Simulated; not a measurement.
# NiRh2Se4, PBE +U: a self-consistent calculation at fixed positions

Program: an electronic-structure code (development build), plane waves with its own PAW datasets. The cell is strained, with displaced atoms. It was generated, and needn't be a real material. It carries a charge of -1 e.

## Input

Lengths are in Å, energies in eV and positions fractional. Keys for the starting density, mixing and convergence are left out.

```yaml
crystal:
  lattice:
    - [-0.010443, 3.627988, 0.021407]
    - [6.316731, -0.017977, -0.014566]
    - [-2.937936, 1.790593, -5.364422]
  atoms:
    - { symbol: Ni, position: [0.917388, 0.009443, 0.072116] }
    - { symbol: Rh, position: [0.259742, 0.723962, 0.455507] }
    - { symbol: Rh, position: [0.773179, 0.254424, 0.43589] }
    - { symbol: Se, position: [0.320551, 0.968215, 0.264591] }
    - { symbol: Se, position: [0.695494, 0.949903, 0.670342] }
    - { symbol: Se, position: [0.91155, 0.473016, 0.262652] }
    - { symbol: Se, position: [0.0389, 0.543613, 0.793978] }
kpoints:
  mp_grid: { grid: [5, 3, 4], shift: [0.0, 0.5, 0.5] }
magnetization:
  spin_polarized: true
scf:
  occupations: { method: fermi_dirac }
hamiltonian:
  pseudopotentials: { kind: paw }
  xc: pbe
  hubbard:
    projectors: all-electron-ortho-atomic
    sites:
      - { species: Ni, l: d, u_eff: 5.26 }
      - { species: Rh, l: d, u_eff: 0.77 }
    double_counting: amf
total_charge: -1
basis:
  ecutwfc: 420
```

## Result

- Free energy: -40505.0751 eV per cell, -5786.4393 eV per atom (its zero depends on the PAW datasets)
- Energy extrapolated to zero smearing: -40505.0219 eV per cell
- Valence electrons: 117
- k-points at the start of the run: 30
- Spin: collinear
- Total spin moment of the cell: about -0.8 μB

Electrons near each atom are the smooth valence density's integral over a sphere (radii in Å: Ni 1.38, Rh 1.40, Se 1.40). The spheres may overlap, only waves up to 11 Å⁻¹ are summed, and the values aren't ionic charges. The spin moments are the program's own, from other spheres that don't overlap.

| Atom | Electrons | Spin moment, μB |
|---|---|---|
| Ni 1 | 18.47 | -0.72 |
| Rh 2 | 17.12 | -0.01 |
| Rh 3 | 17.20 | 0.01 |
| Se 4 | 15.72 | 0.02 |
| Se 5 | 15.52 | 0.00 |
| Se 6 | 15.98 | -0.01 |
| Se 7 | 15.03 | 0.00 |

Long-wave Fourier components of the smooth valence density, as the integral over the cell of the density times exp(-iG·r), in electrons:

| h k l | d, Å | Re | Im |
|---|---|---|---|
| 0 1 0 | 5.552 | 13.2 | 7.39 |
| 0 0 1 | 5.382 | -17.9 | -18.9 |
| 0 1 -1 | 5.342 | 16.2 | 5.11 |
| 1 0 0 | 3.450 | 25.9 | 10.9 |
| 1 0 1 | 3.425 | 8.05 | -2.04 |
| 0 1 1 | 3.180 | -1.16 | -8.39 |
| 0 2 -1 | 3.155 | 22.9 | -1.62 |
| 1 -1 1 | 3.152 | 11.5 | 7.17 |
| 1 1 0 | 3.138 | 6.82 | 1.51 |
| 0 1 -2 | 3.061 | 7.43 | 22.6 |
| 0 2 0 | 2.776 | 29.8 | 3.93 |
| 1 -1 0 | 2.759 | -35.0 | 8.51 |
| 1 1 1 | 2.725 | -32.9 | -10.9 |
| 1 1 -1 | 2.697 | 19.8 | 20.1 |

This state isn't known to be the ground state.
